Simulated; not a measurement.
# O6Nd2Fe2, PBE +U: a self-consistent calculation at fixed positions

Program: an electronic-structure code (development build), plane waves with its own PAW datasets. The cell is a known structure type with other elements put in, at an estimated volume. It was generated, and needn't be a real material.

## Input

Lengths are in Å, energies in eV and positions fractional. Keys for the starting density, mixing and convergence are left out.

```yaml
crystal:
  lattice:
    - [2.60961464, 1.50666635, 4.23467157]
    - [-2.60961464, 1.50666635, 4.23467157]
    - [0.0, -3.01332279, 4.23467157]
  atoms:
    - { symbol: O, position: [0.7943, 0.7057, 0.25] }
    - { symbol: O, position: [0.25, 0.7943, 0.7057] }
    - { symbol: O, position: [0.7057, 0.25, 0.7943] }
    - { symbol: O, position: [0.2057, 0.2943, 0.75] }
    - { symbol: O, position: [0.75, 0.2057, 0.2943] }
    - { symbol: O, position: [0.2943, 0.75, 0.2057] }
    - { symbol: Nd, position: [0.25, 0.25, 0.25], spin: 3.0 }
    - { symbol: Nd, position: [0.75, 0.75, 0.75], spin: -3.0 }
    - { symbol: Fe, position: [0.0, 0.0, 0.0], spin: 4.0 }
    - { symbol: Fe, position: [0.5, 0.5, 0.5], spin: -4.0 }
kpoints:
  mp_grid: { grid: [4, 4, 4], shift: [0.0, 0.0, 0.0] }
magnetization:
  spin_polarized: true
scf:
  occupations: { method: methfessel_paxton, width: 0.0109 }
hamiltonian:
  pseudopotentials: { kind: paw }
  xc: pbe
  hubbard:
    projectors: all-electron-ortho-atomic
    sites:
      - { species: Fe, l: d, u_eff: 5.54 }
      - { species: Nd, l: f, u_eff: 3.6 }
basis:
  ecutwfc: 420
```

## Result

- Free energy: -27027.1128 eV per cell, -2702.7113 eV per atom (its zero depends on the PAW datasets)
- Energy extrapolated to zero smearing: -27027.1128 eV per cell
- Valence electrons: 96
- k-points at the start of the run: 36 (the crystal's symmetry wasn't imposed)
- Spin: collinear
- Total spin moment of the cell: about 0.0 μB

Electrons near each atom are the smooth valence density's integral over a sphere (radii in Å: O 0.95, Nd 1.40, Fe 1.40). The spheres may overlap, only waves up to 11 Å⁻¹ are summed, and the values aren't ionic charges. The spin moments are the program's own, from other spheres that don't overlap.

| Atom | Electrons | Spin moment, μB |
|---|---|---|
| O 1 | 5.87 | 0.00 |
| O 2 | 5.87 | 0.00 |
| O 3 | 5.87 | 0.00 |
| O 4 | 5.87 | 0.00 |
| O 5 | 5.87 | 0.00 |
| O 6 | 5.87 | 0.00 |
| Nd 7 | 11.55 | 2.89 |
| Nd 8 | 11.55 | -2.89 |
| Fe 9 | 17.52 | 3.69 |
| Fe 10 | 17.52 | -3.69 |

Long-wave Fourier components of the smooth valence density, as the integral over the cell of the density times exp(-iG·r), in electrons:

| h k l | d, Å | Re | Im |
|---|---|---|---|
| 1 1 0 | 3.683 | 17.7 | 0.00 |
| 1 0 1 | 3.683 | 17.7 | 0.00 |
| 0 1 1 | 3.683 | 17.7 | 0.00 |
| 0 1 -1 | 2.610 | 22.5 | 0.00 |
| 1 0 -1 | 2.610 | 22.5 | 0.00 |
| 1 -1 0 | 2.610 | 22.5 | 0.00 |
| 1 2 1 | 2.599 | 23.7 | 0.00 |
| 2 1 1 | 2.599 | 23.7 | 0.00 |
| 1 1 2 | 2.599 | 23.7 | 0.00 |
| 2 1 0 | 2.222 | -7.63 | -0.01 |
| 1 2 0 | 2.222 | 7.62 | 0.00 |
| 0 1 2 | 2.222 | 7.63 | 0.00 |
| 1 0 2 | 2.222 | -7.62 | 0.00 |
| 2 0 1 | 2.222 | 7.63 | 0.01 |

This state isn't known to be the ground state. An open f shell has many self-consistent states, and a run often ends in a higher one.
